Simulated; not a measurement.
# LaBAl2Ru2, PBE: a self-consistent calculation at fixed positions

Program: an electronic-structure code (development build), plane waves with its own PAW datasets. The cell is strained, with displaced atoms. It was generated, and needn't be a real material.

## Input

Lengths are in Å, energies in eV and positions fractional. Keys for the starting density, mixing and convergence are left out.

```yaml
crystal:
  lattice:
    - [4.111715, -0.003395, -0.000786]
    - [-0.003395, 4.106464, -0.017415]
    - [-0.001057, -0.023416, 5.539209]
  atoms:
    - { symbol: La, position: [0.999114, 0.989739, 0.502832] }
    - { symbol: B, position: [0.995715, 0.988577, 0.00142] }
    - { symbol: Al, position: [0.507132, 0.492556, 0.249439] }
    - { symbol: Al, position: [0.513309, 0.506352, 0.754524] }
    - { symbol: Ru, position: [0.013149, 0.502104, 0.999268] }
    - { symbol: Ru, position: [0.505649, 0.992396, 0.999292] }
kpoints:
  mp_grid: { grid: [5, 5, 3], shift: [0.5, 0.5, 0.5] }
magnetization:
  spin_polarized: false
scf:
  occupations: { method: fermi_dirac }
  lower_state_search: "off"
hamiltonian:
  pseudopotentials: { kind: paw }
  xc: pbe
basis:
  ecutwfc: 420
```

## Result

- Free energy: -19241.6843 eV per cell, -3206.9474 eV per atom (its zero depends on the PAW datasets)
- Energy extrapolated to zero smearing: -19241.6402 eV per cell
- Valence electrons: 52
- k-points at the start of the run: 38
- Spin: not polarised

Electrons near each atom are the smooth valence density's integral over a sphere (radii in Å: La 1.40, B 1.15, Al 1.40, Ru 1.40). The spheres may overlap, only waves up to 11 Å⁻¹ are summed, and the values aren't ionic charges.

| Atom | Electrons |
|---|---|
| La 1 | 8.29 |
| B 2 | 3.35 |
| Al 3 | 2.60 |
| Al 4 | 2.65 |
| Ru 5 | 15.71 |
| Ru 6 | 15.71 |

Long-wave Fourier components of the smooth valence density, as its integral over the cell times exp(-iG·r), in electrons:

| h k l | d, Å | Re | Im |
|---|---|---|---|
| 0 0 1 | 5.539 | 21.9 | 0.25 |
| 1 0 0 | 4.112 | 5.55 | -0.31 |
| 0 1 0 | 4.106 | 5.55 | 1.29 |
| 0 1 -1 | 3.312 | -3.09 | 0.40 |
| 1 0 -1 | 3.302 | -3.14 | -0.55 |
| 1 0 1 | 3.301 | -3.20 | -0.41 |
| 0 1 1 | 3.285 | -3.19 | 0.53 |
| 1 -1 0 | 2.908 | -12.8 | 1.10 |
| 1 1 0 | 2.903 | -12.8 | 1.13 |
| 0 0 2 | 2.769 | 21.7 | 0.04 |
| 1 -1 1 | 2.581 | -18.4 | 1.36 |
| 1 1 -1 | 2.578 | -18.4 | 0.65 |
| 1 -1 -1 | 2.569 | -18.2 | 1.41 |
| 1 1 1 | 2.565 | -18.2 | 0.58 |

This state isn't known to be the ground state.
